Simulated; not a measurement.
# Eu5O5Cu2Cl2, PBE: a self-consistent calculation at fixed positions

Program: an electronic-structure code (development build), plane waves with its own PAW datasets. The cell is a stack of two films. It was generated, and needn't be a real material.

## Input

Lengths are in Å, energies in eV and positions fractional. Keys for the starting density, mixing and convergence are left out.

```yaml
crystal:
  lattice:
    - [3.691463, -0.01479, 0.001027]
    - [1.85854, -3.196833, 0.005688]
    - [0.005914, -0.034396, 21.178011]
  atoms:
    - { symbol: Eu, position: [0.024497, 0.658579, 0.09623] }
    - { symbol: Eu, position: [0.355878, 0.98058, 0.22529] }
    - { symbol: Eu, position: [0.691807, 0.32557, 0.357783] }
    - { symbol: Eu, position: [0.005093, 0.665643, 0.483906] }
    - { symbol: Eu, position: [0.355432, 0.997467, 0.612944] }
    - { symbol: O, position: [0.369522, 0.989974, 0.033239] }
    - { symbol: O, position: [0.697032, 0.312222, 0.161514] }
    - { symbol: O, position: [0.037271, 0.647091, 0.290493] }
    - { symbol: O, position: [0.379653, 0.972129, 0.418796] }
    - { symbol: O, position: [0.688772, 0.327151, 0.549935] }
    - { symbol: Cu, position: [0.936335, 0.229802, 0.72724] }
    - { symbol: Cu, position: [0.287978, 0.552729, 0.880478] }
    - { symbol: Cl, position: [0.276595, 0.562269, 0.765635] }
    - { symbol: Cl, position: [0.616068, 0.897893, 0.92178] }
kpoints:
  mp_grid: { grid: [6, 6, 1], shift: [0.5, 0.5, 0.5] }
magnetization:
  spin_polarized: false
scf:
  occupations: { method: fermi_dirac }
  lower_state_search: "off"
hamiltonian:
  pseudopotentials: { kind: paw }
  xc: pbe
basis:
  ecutwfc: 420
```

## Result

- Free energy: -62060.4215 eV per cell, -4432.8873 eV per atom (its zero depends on the PAW datasets)
- Energy extrapolated to zero smearing: -62058.5614 eV per cell
- Valence electrons: 167
- k-points at the start of the run: 18
- Spin: not polarised

Electrons near each atom are the smooth valence density's integral over a sphere (radii in Å: Eu 1.40, O 0.95, Cu 1.40, Cl 1.28). The spheres may overlap, only waves up to 11 Å⁻¹ are summed, and the values aren't ionic charges.

| Atom | Electrons |
|---|---|
| Eu 1 | 14.71 |
| Eu 2 | 14.83 |
| Eu 3 | 14.86 |
| Eu 4 | 14.88 |
| Eu 5 | 14.82 |
| O 6 | 5.48 |
| O 7 | 5.61 |
| O 8 | 5.59 |
| O 9 | 5.62 |
| O 10 | 5.60 |
| Cu 11 | 18.70 |
| Cu 12 | 18.55 |
| Cl 13 | 6.35 |
| Cl 14 | 6.28 |

Long-wave Fourier components of the smooth valence density, as its integral over the cell times exp(-iG·r), in electrons:

| h k l | d, Å | Re | Im |
|---|---|---|---|
| 0 0 1 | 21.178 | -8.98 | -1.35 |
| 0 0 2 | 10.589 | -8.64 | -0.01 |
| 0 0 3 | 7.059 | -8.89 | -2.54 |
| 0 0 4 | 5.295 | -9.10 | 4.54 |
| 0 0 5 | 4.236 | -22.0 | 2.33 |
| 0 0 6 | 3.530 | -26.5 | -23.3 |
| 1 1 0 | 3.206 | 5.21 | -0.42 |
| 0 1 0 | 3.189 | -5.20 | -0.30 |
| 1 0 0 | 3.184 | 5.54 | -17.1 |
| 1 1 1 | 3.171 | 3.04 | 25.3 |
| 1 1 -1 | 3.169 | -5.65 | 4.19 |
| 0 1 1 | 3.155 | 1.87 | 6.48 |
| 0 1 -1 | 3.152 | -18.8 | 17.5 |
| 1 0 -1 | 3.149 | -12.8 | -19.9 |

This state isn't known to be the ground state.
